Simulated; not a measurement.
# CoMn, PBE: a self-consistent calculation at fixed positions

Program: an electronic-structure code (development build), plane waves with its own PAW datasets. The cell is a known structure type with other elements put in, at an estimated volume. It was generated, and needn't be a real material.

## Input

Lengths are in Å, energies in eV and positions fractional. Keys for the starting density, mixing and convergence are left out.

```yaml
crystal:
  lattice:
    - [3.58813578, 1.79406789, 1.79406789]
    - [1.79406789, 3.58813578, 1.79406789]
    - [1.79406789, 1.79406789, 3.58813578]
  atoms:
    - { symbol: Co, position: [0.0, 0.0, 0.0], spin: 1.72, spin_axis: [0.0, 0.0, 1.0] }
    - { symbol: Mn, position: [0.5, 0.5, 0.5], spin: 2.58, spin_axis: [0.86603, 0.0, 0.5] }
kpoints:
  mp_grid: { grid: [8, 8, 8], shift: [0.0, 0.0, 0.0] }
magnetization:
  noncollinear: true
  spin_orbit: false
scf:
  occupations: { method: methfessel_paxton, width: 0.2733 }
hamiltonian:
  pseudopotentials: { kind: paw }
  xc: pbe
basis:
  ecutwfc: 420
```

## Result

The moments were held by a constraint that the input above leaves out: spin_locking {"lock_directions": true}.

- Free energy: -9024.6747 eV per cell, -4512.3374 eV per atom (its zero depends on the PAW datasets)
- Energy extrapolated to zero smearing: -9024.6746 eV per cell
- Valence electrons: 32
- k-points at the start of the run: 65
- Spin: spinor wavefunctions
- Total spin moment of the cell: about (1.0, 0.0, 1.4) μB

Electrons near each atom are the smooth valence density's integral over a sphere (radii in Å: Co 1.39, Mn 1.40). The spheres may overlap, only waves up to 11 Å⁻¹ are summed, and the values aren't ionic charges. The spin moments are the program's own, under a smooth weight round each atom that overlaps its neighbours', so an atom can show some of a neighbour's spin and they needn't add up to the total.

| Atom | Electrons | Spin moment (x, y, z), μB |
|---|---|---|
| Co 1 | 16.95 | 0.02, 0.00, 0.83 |
| Mn 2 | 14.87 | 0.95, 0.00, 0.55 |

Long-wave Fourier components of the smooth valence density, as its integral over the cell times exp(-iG·r), in electrons:

| h k l | d, Å | Re | Im |
|---|---|---|---|
| 1 1 1 | 4.143 | 2.15 | 0.00 |
| 0 0 1 | 2.164 | 2.14 | 0.00 |
| 0 1 0 | 2.164 | 2.14 | 0.00 |
| 1 0 0 | 2.164 | 2.14 | 0.00 |
| 0 1 1 | 2.072 | 17.5 | 0.00 |
| 1 0 1 | 2.072 | 17.5 | 0.00 |
| 1 1 0 | 2.072 | 17.5 | 0.00 |
| 2 2 2 | 2.072 | 17.5 | 0.00 |
| 1 2 1 | 1.794 | 15.2 | 0.00 |
| 2 1 1 | 1.794 | 15.2 | 0.00 |
| 1 1 2 | 1.794 | 15.2 | 0.00 |
| 2 2 1 | 1.646 | 1.95 | 0.00 |
| 1 2 2 | 1.646 | 1.95 | 0.00 |
| 2 1 2 | 1.646 | 1.95 | 0.00 |
